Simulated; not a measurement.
# Si2Cu, PBE: a self-consistent calculation at fixed positions

Program: an electronic-structure code (development build), plane waves with its own PAW datasets. The cell is a known structure type with other elements put in, then strained and with its atoms displaced. It was generated, and needn't be a real material.

## Input

Lengths are in Å, energies in eV and positions fractional. Keys for the starting density, mixing and convergence are left out.

```yaml
crystal:
  lattice:
    - [0.029855, 2.634323, 2.627653]
    - [2.6583, 0.007535, 2.649972]
    - [2.649045, 2.647387, 0.016791]
  atoms:
    - { symbol: Si, position: [0.307429, 0.2338, 0.143847] }
    - { symbol: Si, position: [0.725541, 0.751556, 0.755669] }
    - { symbol: Cu, position: [0.00642, 0.023648, 0.017378] }
kpoints:
  mp_grid: { grid: [6, 6, 6], shift: [0.0, 0.5, 0.0] }
magnetization:
  spin_polarized: false
scf:
  occupations: { method: fermi_dirac }
  lower_state_search: "off"
hamiltonian:
  pseudopotentials: { kind: paw }
  xc: pbe
basis:
  ecutwfc: 420
```

## Result

- Free energy: -7894.3630 eV per cell, -2631.4543 eV per atom (its zero depends on the PAW datasets)
- Energy extrapolated to zero smearing: -7894.3481 eV per cell
- Valence electrons: 27
- k-points at the start of the run: 108
- Spin: not polarised

Electrons near each atom are the smooth valence density's integral over a sphere (radii in Å: Si 1.40, Cu 1.40). The spheres may overlap, only waves up to 11 Å⁻¹ are summed, and the values aren't ionic charges.

| Atom | Electrons |
|---|---|
| Si 1 | 4.32 |
| Si 2 | 4.04 |
| Cu 3 | 20.06 |

Long-wave Fourier components of the smooth valence density, as its integral over the cell times exp(-iG·r), in electrons:

| h k l | d, Å | Re | Im |
|---|---|---|---|
| 1 1 1 | 3.064 | 13.7 | -4.46 |
| 0 1 0 | 3.052 | 14.7 | -2.19 |
| 0 0 1 | 3.038 | 15.3 | -1.38 |
| 1 0 0 | 3.018 | 14.0 | -0.53 |
| 0 1 1 | 2.639 | 12.0 | -3.98 |
| 1 0 1 | 2.637 | 12.1 | -2.36 |
| 1 1 0 | 2.630 | 12.0 | -2.50 |
| 1 2 1 | 1.877 | 9.44 | -4.68 |
| 1 1 2 | 1.873 | 9.65 | -4.31 |
| 0 1 -1 | 1.864 | 10.5 | -0.41 |
| 2 1 1 | 1.860 | 9.76 | -3.55 |
| 1 -1 0 | 1.858 | 10.3 | 1.17 |
| 1 0 -1 | 1.849 | 10.3 | 0.78 |
| 1 2 2 | 1.600 | 7.50 | -4.98 |

This state isn't known to be the ground state.
